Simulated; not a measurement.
# IAs4O6K, PBE: a self-consistent calculation at fixed positions

Program: an electronic-structure code (development build), plane waves with its own PAW datasets. The cell is strained, with displaced atoms. It was generated, and needn't be a real material.

## Input

Lengths are in Å, energies in eV and positions fractional. Keys for the starting density, mixing and convergence are left out.

```yaml
crystal:
  lattice:
    - [2.490408, 4.441542, -0.031666]
    - [-2.598355, 4.503865, -0.021179]
    - [-0.018221, -0.053014, 8.95331]
  atoms:
    - { symbol: I, position: [0.975081, 0.017618, 0.99031] }
    - { symbol: As, position: [0.351594, 0.301215, 0.212742] }
    - { symbol: As, position: [0.685798, 0.649111, 0.218673] }
    - { symbol: As, position: [0.343061, 0.334681, 0.773886] }
    - { symbol: As, position: [0.651296, 0.68687, 0.790575] }
    - { symbol: O, position: [0.469941, 0.516134, 0.322919] }
    - { symbol: O, position: [0.493603, 0.994483, 0.324258] }
    - { symbol: O, position: [0.028691, 0.502013, 0.334494] }
    - { symbol: O, position: [0.021336, 0.508784, 0.692793] }
    - { symbol: O, position: [0.50033, 0.008589, 0.68406] }
    - { symbol: O, position: [0.486543, 0.528053, 0.651684] }
    - { symbol: K, position: [0.000996, 0.015397, 0.516461] }
kpoints:
  mp_grid: { grid: [4, 4, 2], shift: [0.5, 0.0, 0.0] }
magnetization:
  spin_polarized: false
scf:
  occupations: { method: fermi_dirac }
  lower_state_search: "off"
hamiltonian:
  pseudopotentials: { kind: paw }
  xc: pbe
basis:
  ecutwfc: 420
```

## Result

- Free energy: -31877.8316 eV per cell, -2656.4860 eV per atom (its zero depends on the PAW datasets)
- Energy extrapolated to zero smearing: -31877.8316 eV per cell
- Valence electrons: 122
- k-points at the start of the run: 16
- Spin: not polarised

Electrons near each atom are the smooth valence density's integral over a sphere (radii in Å: I 1.40, As 1.40, O 0.95, K 1.40). The spheres may overlap, only waves up to 11 Å⁻¹ are summed, and the values aren't ionic charges.

| Atom | Electrons |
|---|---|
| I 1 | 15.12 |
| As 2 | 15.44 |
| As 3 | 14.98 |
| As 4 | 16.24 |
| As 5 | 14.98 |
| O 6 | 5.77 |
| O 7 | 5.86 |
| O 8 | 5.78 |
| O 9 | 6.00 |
| O 10 | 5.97 |
| O 11 | 5.70 |
| K 12 | 7.82 |

Long-wave Fourier components of the smooth valence density, as the integral over the cell of the density times exp(-iG·r), in electrons:

| h k l | d, Å | Re | Im |
|---|---|---|---|
| 0 0 1 | 8.953 | 3.49 | 1.93 |
| 0 0 2 | 4.476 | -42.0 | 0.35 |
| 1 1 0 | 4.471 | -15.2 | 1.95 |
| 0 1 0 | 4.469 | -12.6 | -1.39 |
| 1 0 0 | 4.377 | -16.5 | -0.21 |
| 1 1 -1 | 4.019 | 5.80 | -1.99 |
| 0 1 -1 | 4.002 | 8.95 | -2.92 |
| 0 1 1 | 3.995 | 5.23 | 0.50 |
| 1 1 1 | 3.981 | 3.39 | 1.74 |
| 1 0 -1 | 3.947 | 5.10 | 3.93 |
| 1 0 1 | 3.917 | 6.76 | 4.56 |
| 1 1 -2 | 3.183 | 40.6 | -0.79 |
| 0 1 -2 | 3.166 | 39.4 | -1.60 |
| 0 1 2 | 3.159 | 33.6 | -0.65 |

This state isn't known to be the ground state.
